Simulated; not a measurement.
# Ir2AgSnS4, B3LYP: a self-consistent calculation at fixed positions

Program: an electronic-structure code (development build), plane waves with its own PAW datasets. The cell is a known structure type with other elements put in, at an estimated volume. It was generated, and needn't be a real material.

## Input

Lengths are in Å, energies in eV and positions fractional. Keys for the starting density, mixing and convergence are left out.

```yaml
crystal:
  lattice:
    - [0.0, 5.567429, 0.0]
    - [5.567429, 0.0, 0.0]
    - [2.783715, 2.783715, -5.557799]
  atoms:
    - { symbol: Ir, position: [0.0, 0.0, 0.0] }
    - { symbol: Ir, position: [0.75, 0.25, 0.5] }
    - { symbol: Ag, position: [0.25, 0.75, 0.5] }
    - { symbol: Sn, position: [0.5, 0.5, 0.0] }
    - { symbol: S, position: [0.37161, 0.88441, 0.74358] }
    - { symbol: S, position: [0.11559, 0.11519, 0.25642] }
    - { symbol: S, position: [0.88481, 0.37201, 0.74358] }
    - { symbol: S, position: [0.62799, 0.62839, 0.25642] }
kpoints:
  mp_grid: { grid: [2, 2, 2], shift: [0, 0, 0] }
magnetization:
  spin_polarized: false
scf:
  occupations: { method: fermi_dirac, width: 0.016 }
hamiltonian:
  pseudopotentials: { kind: paw }
  xc: b3lyp
basis:
  ecutwfc: 420
```

## Result

The hybrid ran on the mesh above. Its free energy and density were then corrected to a 4×4×3 mesh, by adding the change that a BLYP run showed between the two meshes.

- Free energy: -41165.4959 eV per cell, -5145.6870 eV per atom (its zero depends on the PAW datasets)
- Valence electrons: 91
- k-points at the start of the run: 4
- Spin: not polarised

Electrons near each atom are the smooth valence density's integral over a sphere (radii in Å: Ir 1.40, Ag 1.40, Sn 1.40, S 1.32). The spheres may overlap, only waves up to 11 Å⁻¹ are summed, and the values aren't ionic charges.

| Atom | Electrons |
|---|---|
| Ir 1 | 15.94 |
| Ir 2 | 15.94 |
| Ag 3 | 18.36 |
| Sn 4 | 12.33 |
| S 5 | 5.53 |
| S 6 | 5.53 |
| S 7 | 5.53 |
| S 8 | 5.53 |

Long-wave Fourier components of the smooth valence density, as its integral over the cell times exp(-iG·r), in electrons:

| h k l | d, Å | Re | Im |
|---|---|---|---|
| 0 0 1 | 5.558 | -5.93 | 0.00 |
| 1 0 0 | 4.978 | 3.30 | -2.36 |
| 0 1 0 | 4.978 | 3.30 | 2.36 |
| 0 1 1 | 4.978 | 3.30 | -2.36 |
| 1 0 1 | 4.978 | 3.30 | 2.36 |
| 1 1 1 | 3.937 | -5.01 | 0.00 |
| 1 -1 0 | 3.937 | -5.01 | 0.00 |
| 1 -1 -1 | 3.212 | 43.0 | 11.5 |
| 1 1 0 | 3.212 | 43.0 | -11.5 |
| 1 -1 1 | 3.212 | 43.0 | -11.5 |
| 1 1 2 | 3.212 | 43.0 | 11.5 |
| 0 1 2 | 3.085 | 1.61 | 2.71 |
| 0 1 -1 | 3.085 | 1.61 | -2.71 |
| 1 0 2 | 3.085 | 1.61 | -2.71 |

This state isn't known to be the ground state.
